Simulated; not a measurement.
# Ag4Lu, r2SCAN: a self-consistent calculation at fixed positions

Program: an electronic-structure code (development build), plane waves with its own PAW datasets. The cell is strained, with displaced atoms. It was generated, and needn't be a real material.

## Input

Lengths are in Å, energies in eV and positions fractional. Keys for the starting density, mixing and convergence are left out.

```yaml
crystal:
  lattice:
    - [-0.012619, -0.021484, 4.275545]
    - [3.461977, -3.380979, 2.144882]
    - [3.478998, 3.38538, -2.165124]
  atoms:
    - { symbol: Ag, position: [0.376859, 0.804623, 0.602259] }
    - { symbol: Ag, position: [0.235231, 0.3851, 0.795733] }
    - { symbol: Ag, position: [0.592554, 0.199891, 0.401515] }
    - { symbol: Ag, position: [0.819297, 0.607514, 0.210149] }
    - { symbol: Lu, position: [0.994331, 0.0105, 0.003437] }
kpoints:
  mp_grid: { grid: [5, 4, 4], shift: [0.5, 0.5, 0.5] }
magnetization:
  spin_polarized: false
scf:
  occupations: { method: fermi_dirac, width: 0.0397 }
  lower_state_search: "off"
hamiltonian:
  pseudopotentials: { kind: paw }
  xc: r2scan
basis:
  ecutwfc: 500
```

## Result

- Free energy: -45160.3263 eV per cell, -9032.0653 eV per atom (its zero depends on the PAW datasets)
- Energy extrapolated to zero smearing: -45160.3228 eV per cell
- Valence electrons: 101
- k-points at the start of the run: 40
- Spin: not polarised

Electrons near each atom are the smooth valence density's integral over a sphere (radii in Å: Ag 1.40, Lu 1.40). The spheres may overlap, only waves up to 11 Å⁻¹ are summed, and the values aren't ionic charges.

| Atom | Electrons |
|---|---|
| Ag 1 | 18.08 |
| Ag 2 | 18.08 |
| Ag 3 | 18.09 |
| Ag 4 | 18.07 |
| Lu 5 | 22.79 |

Long-wave Fourier components of the smooth valence density, as its integral over the cell times exp(-iG·r), in electrons:

| h k l | d, Å | Re | Im |
|---|---|---|---|
| 0 0 1 | 4.840 | 3.63 | -0.31 |
| 0 1 0 | 4.834 | 6.79 | -2.11 |
| 1 0 -1 | 3.650 | 1.89 | 5.65 |
| 1 1 0 | 3.631 | 5.40 | 3.68 |
| 1 1 -1 | 3.628 | 4.68 | -3.61 |
| 1 0 0 | 3.595 | 4.03 | -2.71 |
| 0 1 1 | 3.470 | 7.21 | -0.97 |
| 0 1 -1 | 3.372 | 3.79 | -1.78 |
| 1 0 -2 | 2.515 | 7.56 | 4.25 |
| 1 -1 -1 | 2.502 | 57.5 | 0.76 |
| 1 2 0 | 2.501 | 58.1 | -2.68 |
| 1 1 1 | 2.491 | 4.85 | 2.39 |
| 1 1 -2 | 2.488 | 57.9 | 0.08 |
| 1 2 -1 | 2.481 | 5.63 | -3.31 |

This state isn't known to be the ground state.
